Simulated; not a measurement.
# CoNbSn, PBE: a self-consistent calculation at fixed positions

Program: an electronic-structure code (development build), plane waves with its own PAW datasets. The cell is strained, with displaced atoms. It was generated, and needn't be a real material.

## Input

Lengths are in Å, energies in eV and positions fractional. Keys for the starting density, mixing and convergence are left out.

```yaml
crystal:
  lattice:
    - [-0.00195, 3.008558, 3.001291]
    - [3.013704, -0.004835, 3.004177]
    - [3.013301, 3.011041, -0.004433]
  atoms:
    - { symbol: Co, position: [0.497198, 0.492573, 0.509276] }
    - { symbol: Nb, position: [0.254558, 0.25107, 0.229196] }
    - { symbol: Sn, position: [0.000973, 0.996626, 0.997844] }
kpoints:
  mp_grid: { grid: [5, 5, 5], shift: [0.0, 0.5, 0.5] }
magnetization:
  spin_polarized: false
scf:
  occupations: { method: fermi_dirac }
  lower_state_search: "off"
hamiltonian:
  pseudopotentials: { kind: paw }
  xc: pbe
basis:
  ecutwfc: 420
```

## Result

- Free energy: -15700.7723 eV per cell, -5233.5908 eV per atom (its zero depends on the PAW datasets)
- Energy extrapolated to zero smearing: -15700.7428 eV per cell
- Valence electrons: 44
- k-points at the start of the run: 63
- Spin: not polarised

Electrons near each atom are the smooth valence density's integral over a sphere (radii in Å: Co 1.39, Nb 1.40, Sn 1.40). The spheres may overlap, only waves up to 11 Å⁻¹ are summed, and the values aren't ionic charges.

| Atom | Electrons |
|---|---|
| Co 1 | 16.72 |
| Nb 2 | 11.72 |
| Sn 3 | 12.65 |

Long-wave Fourier components of the smooth valence density, as the integral over the cell of the density times exp(-iG·r), in electrons:

| h k l | d, Å | Re | Im |
|---|---|---|---|
| 0 1 0 | 3.479 | -4.39 | -8.28 |
| 0 0 1 | 3.479 | -3.28 | -6.85 |
| 1 0 0 | 3.475 | -4.57 | -8.13 |
| 1 1 1 | 3.472 | -5.10 | 7.98 |
| 0 1 1 | 3.014 | 14.0 | -0.73 |
| 1 0 1 | 3.012 | 14.0 | -1.17 |
| 1 1 0 | 3.005 | 13.9 | 1.19 |
| 1 -1 0 | 2.132 | 19.9 | -0.54 |
| 0 1 -1 | 2.130 | 19.8 | 0.54 |
| 1 1 2 | 2.130 | 19.8 | 0.64 |
| 1 0 -1 | 2.129 | 19.8 | 0.00 |
| 1 2 1 | 2.128 | 19.8 | 1.18 |
| 2 1 1 | 2.125 | 19.8 | 0.64 |
| 0 2 1 | 1.818 | -4.57 | 2.92 |

This state isn't known to be the ground state. Spin polarisation was switched off, and a magnetic state may lie much lower.
